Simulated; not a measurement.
# HgYb, r2SCAN +U: a self-consistent calculation at fixed positions

Program: an electronic-structure code (development build), plane waves with its own PAW datasets. The cell is strained, with displaced atoms. It was generated, and needn't be a real material.

## Input

Lengths are in Å, energies in eV and positions fractional. Keys for the starting density, mixing and convergence are left out.

```yaml
crystal:
  lattice:
    - [3.783479, -0.068797, -0.069327]
    - [-0.068797, 3.600145, 0.041294]
    - [-0.069327, 0.041294, 3.930113]
  atoms:
    - { symbol: Hg, position: [0.018401, 0.033744, 0.995751] }
    - { symbol: Yb, position: [0.48214, 0.486099, 0.479225] }
kpoints:
  mp_grid: { grid: [5, 5, 5], shift: [0.0, 0.5, 0.5] }
magnetization:
  spin_polarized: false
scf:
  occupations: { method: fermi_dirac, width: 0.0429 }
hamiltonian:
  pseudopotentials: { kind: paw }
  xc: r2scan
  hubbard:
    projectors: atomic
    sites: [{ species: Yb, l: f, u: 7.72, j: 1.0 }]
basis:
  ecutwfc: 500
```

## Result

- Free energy: -27634.4868 eV per cell, -13817.2434 eV per atom (its zero depends on the PAW datasets)
- Energy extrapolated to zero smearing: -27634.4835 eV per cell
- Valence electrons: 44
- k-points at the start of the run: 63
- Spin: not polarised

Electrons near each atom are the smooth valence density's integral over a sphere (radii in Å: Hg 1.40, Yb 1.40). The spheres may overlap, only waves up to 11 Å⁻¹ are summed, and the values aren't ionic charges.

| Atom | Electrons |
|---|---|
| Hg 1 | 18.66 |
| Yb 2 | 22.09 |

Eigenvalues of the Hubbard occupation matrices (for one spin):

- Yb 2 4f: 0.99 1.00 1.00 1.00 1.00 1.00 1.00

Long-wave Fourier components of the smooth valence density, as the integral over the cell of the density times exp(-iG·r), in electrons:

| h k l | d, Å | Re | Im |
|---|---|---|---|
| 0 0 1 | 3.928 | -3.62 | -2.06 |
| 1 0 0 | 3.780 | -3.80 | -3.79 |
| 0 1 0 | 3.598 | -4.07 | -4.61 |
| 1 0 -1 | 2.773 | 27.2 | -1.94 |
| 0 1 1 | 2.681 | 26.1 | 1.25 |
| 1 0 1 | 2.677 | 26.1 | 2.69 |
| 1 -1 0 | 2.655 | 26.4 | 1.45 |
| 0 1 -1 | 2.626 | 25.9 | -3.26 |
| 1 1 0 | 2.559 | 24.8 | -0.50 |
| 1 -1 -1 | 2.242 | -4.38 | 2.06 |
| 1 -1 1 | 2.160 | -4.34 | -0.96 |
| 1 1 -1 | 2.153 | -4.94 | -3.89 |
| 1 1 1 | 2.135 | -4.12 | -6.71 |
| 0 0 2 | 1.964 | 18.9 | 3.44 |

This state isn't known to be the ground state.
